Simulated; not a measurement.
# CoS4Mo2, LDA +U: a self-consistent calculation at fixed positions

Program: an electronic-structure code (development build), plane waves with its own PAW datasets. The cell is strained, with displaced atoms. It was generated, and needn't be a real material.

## Input

Lengths are in Å, energies in eV and positions fractional. Keys for the starting density, mixing and convergence are left out.

```yaml
crystal:
  lattice:
    - [0.015788, 3.236243, -0.076179]
    - [3.6911, -1.720323, 5.170992]
    - [2.846809, 0.133737, -5.127649]
  atoms:
    - { symbol: Co, position: [0.952928, 0.023396, 0.019613] }
    - { symbol: S, position: [0.355338, 0.724621, 0.028158] }
    - { symbol: S, position: [0.646118, 0.264643, 0.979392] }
    - { symbol: S, position: [0.06557, 0.223963, 0.429645] }
    - { symbol: S, position: [0.883911, 0.788868, 0.564045] }
    - { symbol: Mo, position: [0.231621, 0.513385, 0.315763] }
    - { symbol: Mo, position: [0.767496, 0.477334, 0.700189] }
kpoints:
  mp_grid: { grid: [6, 3, 4], shift: [0.5, 0.5, 0.5] }
magnetization:
  spin_polarized: true
scf:
  occupations: { method: fermi_dirac }
hamiltonian:
  pseudopotentials: { kind: paw }
  xc: lda
  hubbard:
    projectors: all-electron-ortho-atomic
    sites:
      - { species: Co, l: d, u_eff: 4.9 }
      - { species: Mo, l: d, u_eff: 2.56 }
    double_counting: amf
basis:
  ecutwfc: 420
```

## Result

- Free energy: -18232.4047 eV per cell, -2604.6292 eV per atom (its zero depends on the PAW datasets)
- Energy extrapolated to zero smearing: -18232.3637 eV per cell
- Valence electrons: 69
- k-points at the start of the run: 36
- Spin: collinear
- Total spin moment of the cell: about 0.0 μB

Electrons near each atom are the smooth valence density's integral over a sphere (radii in Å: Co 1.39, S 1.32, Mo 1.40). The spheres may overlap, only waves up to 11 Å⁻¹ are summed, and the values aren't ionic charges. The spin moments are the program's own, from other spheres that don't overlap.

| Atom | Electrons | Spin moment, μB |
|---|---|---|
| Co 1 | 16.95 | 0.01 |
| S 2 | 5.49 | -0.01 |
| S 3 | 5.60 | 0.01 |
| S 4 | 5.91 | 0.00 |
| S 5 | 5.56 | 0.00 |
| Mo 6 | 13.09 | 0.00 |
| Mo 7 | 13.02 | 0.02 |

Long-wave Fourier components of the smooth valence density, as its integral over the cell times exp(-iG·r), in electrons:

| h k l | d, Å | Re | Im |
|---|---|---|---|
| 0 1 0 | 5.725 | -7.09 | -3.05 |
| 0 0 1 | 5.305 | 7.72 | -1.84 |
| 0 1 -1 | 5.126 | 20.1 | -0.18 |
| 0 1 1 | 3.261 | 17.0 | -3.60 |
| 0 2 -1 | 3.137 | 10.8 | -3.48 |
| 1 -1 0 | 3.123 | 7.75 | 6.55 |
| 1 0 0 | 3.100 | 15.3 | 4.47 |
| 0 1 -2 | 2.928 | 19.4 | 2.87 |
| 1 -1 1 | 2.888 | 21.9 | 2.57 |
| 0 2 0 | 2.862 | 16.9 | -2.73 |
| 1 0 -1 | 2.777 | 18.9 | 5.24 |
| 0 0 2 | 2.652 | 8.15 | -1.95 |
| 1 0 1 | 2.587 | -7.79 | 2.02 |
| 1 -2 1 | 2.570 | 3.94 | 7.15 |

This state isn't known to be the ground state.
